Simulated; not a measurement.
# GeCu2Se4Cd, r2SCAN: a self-consistent calculation at fixed positions

Program: an electronic-structure code (development build), plane waves with its own PAW datasets. The cell is strained, with displaced atoms. It was generated, and needn't be a real material.

## Input

Lengths are in Å, energies in eV and positions fractional. Keys for the starting density, mixing and convergence are left out.

```yaml
crystal:
  lattice:
    - [-0.115419, 5.511846, 0.110558]
    - [5.671052, -0.115419, -0.265451]
    - [3.033036, 2.591917, -5.497741]
  atoms:
    - { symbol: Ge, position: [0.50347, 0.506055, 0.99373] }
    - { symbol: Cu, position: [0.244938, 0.750974, 0.497565] }
    - { symbol: Cu, position: [0.746783, 0.246725, 0.495237] }
    - { symbol: Se, position: [0.401958, 0.414246, 0.728188] }
    - { symbol: Se, position: [0.601661, 0.139354, 0.270075] }
    - { symbol: Se, position: [0.875029, 0.876912, 0.724819] }
    - { symbol: Se, position: [0.131385, 0.599127, 0.263793] }
    - { symbol: Cd, position: [0.011317, 0.002714, 0.993546] }
kpoints:
  mp_grid: { grid: [4, 4, 4], shift: [0.0, 0.0, 0.0] }
magnetization:
  spin_polarized: false
scf:
  occupations: { method: gaussian, width: 0.1036 }
  lower_state_search: "off"
hamiltonian:
  pseudopotentials: { kind: paw }
  xc: r2scan
basis:
  ecutwfc: 500
```

## Result

- Free energy: -47748.5032 eV per cell, -5968.5629 eV per atom (its zero depends on the PAW datasets)
- Energy extrapolated to zero smearing: -47748.5031 eV per cell
- Valence electrons: 136
- k-points at the start of the run: 36
- Spin: not polarised

Electrons near each atom are the smooth valence density's integral over a sphere (radii in Å: Ge 1.40, Cu 1.40, Se 1.40, Cd 1.40). The spheres may overlap, only waves up to 11 Å⁻¹ are summed, and the values aren't ionic charges.

| Atom | Electrons |
|---|---|
| Ge 1 | 13.21 |
| Cu 2 | 18.85 |
| Cu 3 | 18.92 |
| Se 4 | 15.32 |
| Se 5 | 15.32 |
| Se 6 | 15.32 |
| Se 7 | 15.28 |
| Cd 8 | 18.87 |

Long-wave Fourier components of the smooth valence density, as its integral over the cell times exp(-iG·r), in electrons:

| h k l | d, Å | Re | Im |
|---|---|---|---|
| 0 0 1 | 5.400 | -12.3 | 0.23 |
| 0 1 1 | 5.207 | -0.62 | 0.87 |
| 1 0 0 | 4.980 | 2.09 | -1.08 |
| 1 0 1 | 4.833 | 2.09 | -1.17 |
| 0 1 0 | 4.826 | 1.27 | 0.18 |
| 1 -1 0 | 4.021 | -5.29 | -0.59 |
| 1 1 1 | 3.869 | -5.29 | -1.55 |
| 1 -1 -1 | 3.379 | 55.6 | -47.6 |
| 1 1 2 | 3.202 | 52.9 | -42.1 |
| 0 1 2 | 3.172 | 10.5 | 0.86 |
| 1 -1 1 | 3.091 | 50.7 | 45.1 |
| 1 1 0 | 3.091 | 55.6 | 42.5 |
| 1 0 -1 | 3.065 | 6.97 | -1.55 |
| 1 0 2 | 2.963 | 6.51 | -1.00 |

This state isn't known to be the ground state.
